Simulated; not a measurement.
# W4Al4B4, r2SCAN: a self-consistent calculation at fixed positions

Program: an electronic-structure code (development build), plane waves with its own PAW datasets. The cell is a slab in vacuum. It was generated, and needn't be a real material.

## Input

Lengths are in Å, energies in eV and positions fractional. Keys for the starting density, mixing and convergence are left out.

```yaml
crystal:
  lattice:
    - [3.150787, 0.0, 0.0]
    - [-0.023471, -7.20396, 0.0]
    - [0.0, 0.0, 22.73350198]
  atoms:
    - { symbol: W, position: [0.74492, 0.200317, 0.37389752] }
    - { symbol: W, position: [0.761002, 0.294348, 0.51311875] }
    - { symbol: W, position: [0.239954, 0.856773, 0.39925814] }
    - { symbol: W, position: [0.250385, 0.946829, 0.54060894] }
    - { symbol: Al, position: [0.268176, 0.447322, 0.43095872] }
    - { symbol: Al, position: [0.259561, 0.561646, 0.56784335] }
    - { symbol: Al, position: [0.742797, 0.69718, 0.48737708] }
    - { symbol: Al, position: [0.745024, 0.801623, 0.62610248] }
    - { symbol: B, position: [0.252898, 0.137649, 0.45502689] }
    - { symbol: B, position: [0.248194, 0.260597, 0.59432614] }
    - { symbol: B, position: [0.763862, 0.997155, 0.46472812] }
    - { symbol: B, position: [0.742063, 0.111402, 0.60208457] }
kpoints:
  mp_grid: { grid: [6, 3, 1], shift: [0.0, 0.5, 0.0] }
magnetization:
  spin_polarized: false
scf:
  occupations: { method: fermi_dirac, width: 0.0608 }
  lower_state_search: "off"
hamiltonian:
  pseudopotentials: { kind: paw }
  xc: r2scan
efield:
  axis: 3
  dipole_correction: true
basis:
  ecutwfc: 500
```

## Result

- Free energy: -44369.1277 eV per cell, -3697.4273 eV per atom (its zero depends on the PAW datasets)
- Energy extrapolated to zero smearing: -44369.0822 eV per cell
- Valence electrons: 80
- k-points at the start of the run: 10
- Spin: not polarised

Electrons near each atom are the smooth valence density's integral over a sphere (radii in Å: W 1.40, Al 1.40, B 1.15). The spheres may overlap, only waves up to 11 Å⁻¹ are summed, and the values aren't ionic charges.

| Atom | Electrons |
|---|---|
| W 1 | 12.15 |
| W 2 | 12.62 |
| W 3 | 12.21 |
| W 4 | 12.64 |
| Al 5 | 2.39 |
| Al 6 | 2.33 |
| Al 7 | 2.55 |
| Al 8 | 2.08 |
| B 9 | 3.18 |
| B 10 | 2.75 |
| B 11 | 3.19 |
| B 12 | 2.81 |

Long-wave Fourier components of the smooth valence density, as its integral over the cell times exp(-iG·r), in electrons:

| h k l | d, Å | Re | Im |
|---|---|---|---|
| 0 0 1 | 22.733 | -68.8 | -9.61 |
| 0 0 2 | 11.367 | 41.5 | 12.4 |
| 0 0 3 | 7.578 | -12.4 | -6.30 |
| 0 1 0 | 7.204 | 21.5 | -11.8 |
| 0 1 1 | 6.867 | -20.7 | 5.98 |
| 0 1 -1 | 6.867 | -15.5 | 13.8 |
| 0 1 2 | 6.085 | 11.8 | -0.60 |
| 0 1 -2 | 6.085 | 7.38 | -10.9 |
| 0 0 4 | 5.683 | -5.82 | -5.42 |
| 0 1 3 | 5.221 | 0.99 | -0.36 |
| 0 1 -3 | 5.221 | -1.62 | 5.22 |
| 0 0 5 | 4.547 | 9.20 | 16.3 |
| 0 1 4 | 4.462 | -11.0 | -4.27 |
| 0 1 -4 | 4.462 | -0.65 | -0.38 |

This state isn't known to be the ground state.
